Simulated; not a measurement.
# Ga9Ru3Tm3Pd, PBE: a self-consistent calculation at fixed positions

Program: an electronic-structure code (development build), plane waves with its own PAW datasets. The cell is a crystal's, with a point defect. It was generated, and needn't be a real material.

## Input

Lengths are in Å, energies in eV and positions fractional. Keys for the starting density, mixing and convergence are left out.

```yaml
crystal:
  lattice:
    - [6.528076, 0.016518, 0.043523]
    - [0.016518, 6.453818, 0.026169]
    - [0.043523, 0.026169, 6.387845]
  atoms:
    - { symbol: Ga, position: [0.517697, 0.480506, 0.501182] }
    - { symbol: Ga, position: [0.215652, 0.213964, 0.224568] }
    - { symbol: Ga, position: [0.775014, 0.220592, 0.214404] }
    - { symbol: Ga, position: [0.802663, 0.789815, 0.227874] }
    - { symbol: Ga, position: [0.220735, 0.794421, 0.189202] }
    - { symbol: Ga, position: [0.219922, 0.803534, 0.803646] }
    - { symbol: Ga, position: [0.779048, 0.795521, 0.801063] }
    - { symbol: Ga, position: [0.785682, 0.203902, 0.789486] }
    - { symbol: Ga, position: [0.206809, 0.16082, 0.825063] }
    - { symbol: Ru, position: [0.513964, 0.999179, 0.981664] }
    - { symbol: Ru, position: [0.988161, 0.496294, 0.980522] }
    - { symbol: Ru, position: [0.991887, 0.99711, 0.481505] }
    - { symbol: Tm, position: [0.983264, 0.488482, 0.496488] }
    - { symbol: Tm, position: [0.502884, 0.978102, 0.492396] }
    - { symbol: Tm, position: [0.495716, 0.483262, 0.008541] }
    - { symbol: Pd, position: [0.966231, 0.004751, 0.982596] }
kpoints:
  mp_grid: { grid: [3, 3, 3], shift: [0.5, 0.5, 0.5] }
magnetization:
  spin_polarized: false
scf:
  occupations: { method: fermi_dirac }
  lower_state_search: "off"
hamiltonian:
  pseudopotentials: { kind: paw }
  xc: pbe
basis:
  ecutwfc: 420
```

## Result

- Free energy: -97392.7147 eV per cell, -6087.0447 eV per atom (its zero depends on the PAW datasets)
- Energy extrapolated to zero smearing: -97392.1119 eV per cell
- Valence electrons: 252
- k-points at the start of the run: 14
- Spin: not polarised

Electrons near each atom are the smooth valence density's integral over a sphere (radii in Å: Ga 1.40, Ru 1.40, Tm 1.40, Pd 1.40). The spheres may overlap, only waves up to 11 Å⁻¹ are summed, and the values aren't ionic charges.

| Atom | Electrons |
|---|---|
| Ga 1 | 11.82 |
| Ga 2 | 12.23 |
| Ga 3 | 12.38 |
| Ga 4 | 12.44 |
| Ga 5 | 12.31 |
| Ga 6 | 12.49 |
| Ga 7 | 12.67 |
| Ga 8 | 12.74 |
| Ga 9 | 12.85 |
| Ru 10 | 15.36 |
| Ru 11 | 15.12 |
| Ru 12 | 15.18 |
| Tm 13 | 20.89 |
| Tm 14 | 20.94 |
| Tm 15 | 20.94 |
| Pd 16 | 18.47 |

Long-wave Fourier components of the smooth valence density, as its integral over the cell times exp(-iG·r), in electrons:

| h k l | d, Å | Re | Im |
|---|---|---|---|
| 1 0 0 | 6.528 | 18.1 | 9.64 |
| 0 1 0 | 6.454 | 25.9 | -1.93 |
| 0 0 1 | 6.387 | 24.1 | -0.49 |
| 1 1 0 | 4.601 | 1.18 | -3.10 |
| 1 0 1 | 4.596 | -2.62 | -2.72 |
| 1 -1 0 | 4.578 | -2.68 | -1.48 |
| 0 1 1 | 4.558 | -0.16 | 3.58 |
| 1 0 -1 | 4.535 | -0.11 | -4.81 |
| 0 1 -1 | 4.521 | 3.72 | -6.72 |
| 1 1 1 | 3.760 | 28.0 | 6.95 |
| 1 -1 1 | 3.727 | 21.0 | -3.58 |
| 1 -1 -1 | 3.714 | 22.1 | 2.78 |
| 1 1 -1 | 3.707 | 20.9 | 5.84 |
| 2 0 0 | 3.264 | 32.1 | 8.08 |

This state isn't known to be the ground state.
